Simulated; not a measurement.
# Ge2Zn2P3Mo, r2SCAN: a self-consistent calculation at fixed positions

Program: an electronic-structure code (development build), plane waves with its own PAW datasets. The cell is a crystal's, with a point defect. It was generated, and needn't be a real material.

## Input

Lengths are in Å, energies in eV and positions fractional. Keys for the starting density, mixing and convergence are left out.

```yaml
crystal:
  lattice:
    - [-0.074081, 5.535336, 0.026164]
    - [5.4718, -0.074081, 0.034025]
    - [2.665333, 2.704847, -5.347075]
  atoms:
    - { symbol: Ge, position: [0.489892, 0.523612, 0.000327] }
    - { symbol: Ge, position: [0.277676, 0.752223, 0.446235] }
    - { symbol: Zn, position: [0.999608, 0.973989, 0.018006] }
    - { symbol: Zn, position: [0.727032, 0.251464, 0.49626] }
    - { symbol: P, position: [0.362119, 0.380669, 0.739493] }
    - { symbol: P, position: [0.6309, 0.136225, 0.193064] }
    - { symbol: Mo, position: [0.902077, 0.868659, 0.729731] }
    - { symbol: P, position: [0.134565, 0.633032, 0.275537] }
kpoints:
  mp_grid: { grid: [4, 4, 4], shift: [0.5, 0.0, 0.5] }
magnetization:
  spin_polarized: false
scf:
  occupations: { method: gaussian, width: 0.0134 }
  lower_state_search: "off"
hamiltonian:
  pseudopotentials: { kind: paw }
  xc: r2scan
total_charge: -1
basis:
  ecutwfc: 500
```

## Result

- Free energy: -22488.1198 eV per cell, -2811.0150 eV per atom (its zero depends on the PAW datasets)
- Energy extrapolated to zero smearing: -22488.1197 eV per cell
- Valence electrons: 82
- k-points at the start of the run: 32
- Spin: not polarised

Electrons near each atom are the smooth valence density's integral over a sphere (radii in Å: Ge 1.40, Zn 1.40, P 1.39, Mo 1.40). The spheres may overlap, only waves up to 11 Å⁻¹ are summed, and the values aren't ionic charges.

| Atom | Electrons |
|---|---|
| Ge 1 | 13.32 |
| Ge 2 | 13.89 |
| Zn 3 | 11.74 |
| Zn 4 | 11.49 |
| P 5 | 4.60 |
| P 6 | 4.69 |
| Mo 7 | 12.79 |
| P 8 | 5.25 |

Long-wave Fourier components of the smooth valence density, as its integral over the cell times exp(-iG·r), in electrons:

| h k l | d, Å | Re | Im |
|---|---|---|---|
| 0 0 1 | 5.377 | -0.38 | 2.57 |
| 1 0 0 | 4.940 | 1.64 | 1.54 |
| 1 0 1 | 4.901 | -7.93 | 6.99 |
| 0 1 0 | 4.901 | 3.43 | 10.8 |
| 0 1 1 | 4.851 | -3.08 | 4.24 |
| 1 -1 0 | 3.944 | 6.52 | -0.72 |
| 1 1 1 | 3.839 | -6.94 | -4.02 |
| 1 -1 1 | 3.183 | 36.6 | 17.1 |
| 1 -1 -1 | 3.177 | 33.1 | -15.6 |
| 1 1 0 | 3.147 | 38.2 | 13.9 |
| 1 1 2 | 3.101 | 37.3 | -8.36 |
| 1 0 -1 | 3.022 | 6.49 | -4.46 |
| 0 1 -1 | 3.016 | -0.06 | -2.20 |
| 1 0 2 | 2.995 | -1.17 | -5.46 |

This state isn't known to be the ground state.
